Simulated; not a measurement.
# Si8S8Hf8, r2SCAN: a self-consistent calculation at fixed positions

Program: an electronic-structure code (development build), plane waves with its own PAW datasets. The cell is a slab in vacuum. It was generated, and needn't be a real material.

## Input

Lengths are in Å, energies in eV and positions fractional. Keys for the starting density, mixing and convergence are left out.

```yaml
crystal:
  lattice:
    - [3.561241, 0.0, 0.0]
    - [0.077671, -16.855074, 0.0]
    - [0.0, 0.0, 23.82953101]
  atoms:
    - { symbol: Si, position: [0.992221, 0.590358, 0.42016766] }
    - { symbol: Si, position: [0.978438, 0.101104, 0.49060536] }
    - { symbol: Si, position: [0.965356, 0.626883, 0.559479] }
    - { symbol: Si, position: [0.023946, 0.149081, 0.63786437] }
    - { symbol: Si, position: [0.528896, 0.093517, 0.41798599] }
    - { symbol: Si, position: [0.495841, 0.598928, 0.49273849] }
    - { symbol: Si, position: [0.470588, 0.128386, 0.56771789] }
    - { symbol: Si, position: [0.483059, 0.645558, 0.64329974] }
    - { symbol: S, position: [0.001348, 0.376676, 0.36522248] }
    - { symbol: S, position: [0.998562, 0.899177, 0.4417168] }
    - { symbol: S, position: [0.940361, 0.417556, 0.51855632] }
    - { symbol: S, position: [0.982708, 0.941402, 0.59577199] }
    - { symbol: S, position: [0.493712, 0.767081, 0.38433878] }
    - { symbol: S, position: [0.490183, 0.293757, 0.45461995] }
    - { symbol: S, position: [0.50366, 0.810781, 0.53349129] }
    - { symbol: S, position: [0.490327, 0.34059, 0.61206656] }
    - { symbol: Hf, position: [0.009857, 0.218412, 0.40263362] }
    - { symbol: Hf, position: [0.007192, 0.733688, 0.47164558] }
    - { symbol: Hf, position: [0.969973, 0.264448, 0.54317775] }
    - { symbol: Hf, position: [0.977518, 0.771938, 0.61349168] }
    - { symbol: Hf, position: [0.463936, 0.935806, 0.35670026] }
    - { symbol: Hf, position: [0.540972, 0.454739, 0.43811061] }
    - { symbol: Hf, position: [0.503469, 0.971976, 0.51270719] }
    - { symbol: Hf, position: [0.48369, 0.503531, 0.58074177] }
kpoints:
  mp_grid: { grid: [5, 1, 1], shift: [0.0, 0.0, 0.0] }
magnetization:
  spin_polarized: false
scf:
  occupations: { method: gaussian, width: 0.0251 }
  lower_state_search: "off"
hamiltonian:
  pseudopotentials: { kind: paw }
  xc: r2scan
efield:
  axis: 3
  dipole_correction: true
basis:
  ecutwfc: 500
```

## Result

- Free energy: -138234.2335 eV per cell, -5759.7597 eV per atom (its zero depends on the PAW datasets)
- Energy extrapolated to zero smearing: -138234.2291 eV per cell
- Valence electrons: 288
- k-points at the start of the run: 3
- Spin: not polarised

Electrons near each atom are the smooth valence density's integral over a sphere (radii in Å: Si 1.40, S 1.32, Hf 1.40). The spheres may overlap, only waves up to 11 Å⁻¹ are summed, and the values aren't ionic charges.

| Atom | Electrons |
|---|---|
| Si 1 | 3.27 |
| Si 2 | 3.50 |
| Si 3 | 3.63 |
| Si 4 | 2.96 |
| Si 5 | 3.38 |
| Si 6 | 3.76 |
| Si 7 | 3.45 |
| Si 8 | 3.14 |
| S 9 | 5.24 |
| S 10 | 5.40 |
| S 11 | 5.53 |
| S 12 | 5.28 |
| S 13 | 5.21 |
| S 14 | 5.54 |
| S 15 | 5.49 |
| S 16 | 5.26 |
| Hf 17 | 23.89 |
| Hf 18 | 23.88 |
| Hf 19 | 23.78 |
| Hf 20 | 23.76 |
| Hf 21 | 23.53 |
| Hf 22 | 23.83 |
| Hf 23 | 23.78 |
| Hf 24 | 23.87 |

Long-wave Fourier components of the smooth valence density, as the integral over the cell of the density times exp(-iG·r), in electrons:

| h k l | d, Å | Re | Im |
|---|---|---|---|
| 0 0 1 | 23.829 | -247 | -9.16 |
| 0 1 0 | 16.855 | 0.90 | 7.19 |
| 0 1 1 | 13.761 | -9.47 | -21.1 |
| 0 1 -1 | 13.761 | 16.9 | 14.2 |
| 0 0 2 | 11.915 | 145 | 9.53 |
| 0 1 2 | 9.729 | 7.79 | 17.0 |
| 0 1 -2 | 9.729 | -31.9 | -25.4 |
| 0 2 0 | 8.428 | -14.0 | 39.9 |
| 0 2 1 | 7.945 | 24.2 | -41.9 |
| 0 2 -1 | 7.945 | 0.30 | -21.2 |
| 0 0 3 | 7.943 | -37.7 | -0.25 |
| 0 1 3 | 7.185 | -2.87 | 0.05 |
| 0 1 -3 | 7.185 | 28.1 | 15.4 |
| 0 2 2 | 6.880 | -18.8 | 22.0 |

This state isn't known to be the ground state.
